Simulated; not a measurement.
# Se6Nd2Ge3, PBE: a self-consistent calculation at fixed positions

Program: an electronic-structure code (development build), plane waves with its own PAW datasets. The cell is disordered. It was generated, and needn't be a real material.

## Input

Lengths are in Å, energies in eV and positions fractional. Keys for the starting density, mixing and convergence are left out.

```yaml
crystal:
  lattice:
    - [6.089164, -0.059397, -0.800079]
    - [1.597078, 6.882748, 0.050992]
    - [2.756581, -0.264239, 6.516712]
  atoms:
    - { symbol: Se, position: [0.93829, 0.563388, 0.59016] }
    - { symbol: Se, position: [0.084195, 0.897127, 0.477056] }
    - { symbol: Se, position: [0.642771, 0.410072, 0.433528] }
    - { symbol: Nd, position: [0.992078, 0.608451, 0.087614] }
    - { symbol: Nd, position: [0.273541, 0.175749, 0.715053] }
    - { symbol: Ge, position: [0.717657, 0.293611, 0.801542] }
    - { symbol: Ge, position: [0.463068, 0.654666, 0.751644] }
    - { symbol: Ge, position: [0.396616, 0.830634, 0.122732] }
    - { symbol: Se, position: [0.733462, 0.901192, 0.805251] }
    - { symbol: Se, position: [0.566829, 0.166505, 0.177325] }
    - { symbol: Se, position: [0.018565, 0.146464, 0.181836] }
kpoints:
  mp_grid: { grid: [3, 3, 3], shift: [0.0, 0.0, 0.0] }
magnetization:
  spin_polarized: false
scf:
  occupations: { method: fermi_dirac }
  lower_state_search: "off"
hamiltonian:
  pseudopotentials: { kind: paw }
  xc: pbe
basis:
  ecutwfc: 420
```

## Result

- Free energy: -60360.1470 eV per cell, -5487.2861 eV per atom (its zero depends on the PAW datasets)
- Energy extrapolated to zero smearing: -60359.4225 eV per cell
- Valence electrons: 166
- k-points at the start of the run: 14
- Spin: not polarised

Electrons near each atom are the smooth valence density's integral over a sphere (radii in Å: Se 1.40, Nd 1.40, Ge 1.40). The spheres may overlap, only waves up to 11 Å⁻¹ are summed, and the values aren't ionic charges.

| Atom | Electrons |
|---|---|
| Se 1 | 14.95 |
| Se 2 | 14.93 |
| Se 3 | 14.91 |
| Nd 4 | 11.42 |
| Nd 5 | 11.44 |
| Ge 6 | 12.75 |
| Ge 7 | 12.67 |
| Ge 8 | 12.67 |
| Se 9 | 14.99 |
| Se 10 | 14.81 |
| Se 11 | 14.86 |

Long-wave Fourier components of the smooth valence density, as its integral over the cell times exp(-iG·r), in electrons:

| h k l | d, Å | Re | Im |
|---|---|---|---|
| 0 1 0 | 6.902 | 5.71 | -2.91 |
| 0 0 1 | 6.825 | -2.01 | 8.37 |
| 1 0 0 | 5.793 | 1.06 | 19.0 |
| 1 0 1 | 5.123 | -25.7 | -7.71 |
| 1 1 0 | 4.970 | 14.0 | -8.57 |
| 0 1 1 | 4.856 | 3.80 | -13.9 |
| 0 1 -1 | 4.850 | 28.1 | 10.4 |
| 1 1 1 | 4.530 | -16.8 | -10.1 |
| 1 -1 0 | 4.046 | -13.3 | -21.6 |
| 1 0 -1 | 3.939 | -1.47 | 6.79 |
| 1 -1 1 | 3.795 | -25.2 | 44.5 |
| 1 1 -1 | 3.647 | -8.98 | 15.0 |
| 0 2 0 | 3.451 | -9.83 | -5.88 |
| 0 0 2 | 3.412 | -21.3 | -22.9 |

This state isn't known to be the ground state.
